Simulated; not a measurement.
# C2H6, r2SCAN: a self-consistent calculation at fixed positions

Program: an electronic-structure code (development build), plane waves with its own PAW datasets. The system is an isolated atom, molecule or cluster in a periodic box.

## Input

Lengths are in Å, energies in eV and positions fractional. Keys for the starting density, mixing and convergence are left out.

```yaml
crystal:
  lattice:
    - [8.991654, 0.0, 0.0]
    - [0.0, 9.783014, 0.0]
    - [0.0, 0.0, 9.482367]
  atoms:
    - { symbol: C, position: [0.511949565, 0.448534923, 0.552224347] }
    - { symbol: C, position: [0.471553452, 0.57963541, 0.472345379] }
    - { symbol: H, position: [0.6092407, 0.467933175, 0.612660771] }
    - { symbol: H, position: [0.42771603, 0.434631799, 0.629462498] }
    - { symbol: H, position: [0.518927039, 0.359150299, 0.486489973] }
    - { symbol: H, position: [0.562678986, 0.63590846, 0.450269033] }
    - { symbol: H, position: [0.417957815, 0.560523495, 0.370537502] }
    - { symbol: H, position: [0.3907593, 0.640849701, 0.531651784] }
kpoints:
  mp_grid: { grid: [1, 1, 1], shift: [0.0, 0.0, 0.0] }
magnetization:
  spin_polarized: false
scf:
  occupations: { method: fermi_dirac }
  lower_state_search: "off"
hamiltonian:
  pseudopotentials: { kind: paw }
  xc: r2scan
basis:
  ecutwfc: 500
```

## Result

- Free energy: -600.3655 eV per cell, -75.0457 eV per atom (its zero depends on the PAW datasets)
- Energy extrapolated to zero smearing: -600.3655 eV per cell
- Valence electrons: 14
- k-points at the start of the run: 1
- Spin: not polarised

Electrons near each atom are the smooth valence density's integral over a sphere (radii in Å: C 1.06, H 0.66). The spheres may overlap, only waves up to 11 Å⁻¹ are summed, and the values aren't ionic charges.

| Atom | Electrons |
|---|---|
| C 1 | 4.71 |
| C 2 | 4.71 |
| H 3 | 0.92 |
| H 4 | 0.92 |
| H 5 | 0.90 |
| H 6 | 1.00 |
| H 7 | 0.88 |
| H 8 | 0.88 |

Long-wave Fourier components of the smooth valence density, as its integral over the cell times exp(-iG·r), in electrons:

| h k l | d, Å | Re | Im |
|---|---|---|---|
| 0 1 0 | 9.783 | -11.5 | 1.11 |
| 0 0 1 | 9.482 | -12.2 | 1.00 |
| 1 0 0 | 8.992 | -12.5 | -0.80 |
| 0 1 1 | 6.809 | 11.3 | -2.11 |
| 0 1 -1 | 6.809 | 8.62 | -0.11 |
| 1 1 0 | 6.620 | 11.1 | -0.29 |
| 1 -1 0 | 6.620 | 9.48 | 1.46 |
| 1 0 1 | 6.525 | 10.5 | -0.18 |
| 1 0 -1 | 6.525 | 11.3 | 1.49 |
| 1 1 1 | 5.428 | -10.5 | 1.22 |
| 1 1 -1 | 5.428 | -8.88 | -0.42 |
| 1 -1 1 | 5.428 | -6.60 | -0.47 |
| 1 -1 -1 | 5.428 | -9.83 | -2.23 |
| 0 2 0 | 4.891 | 5.91 | -1.24 |

This state isn't known to be the ground state.
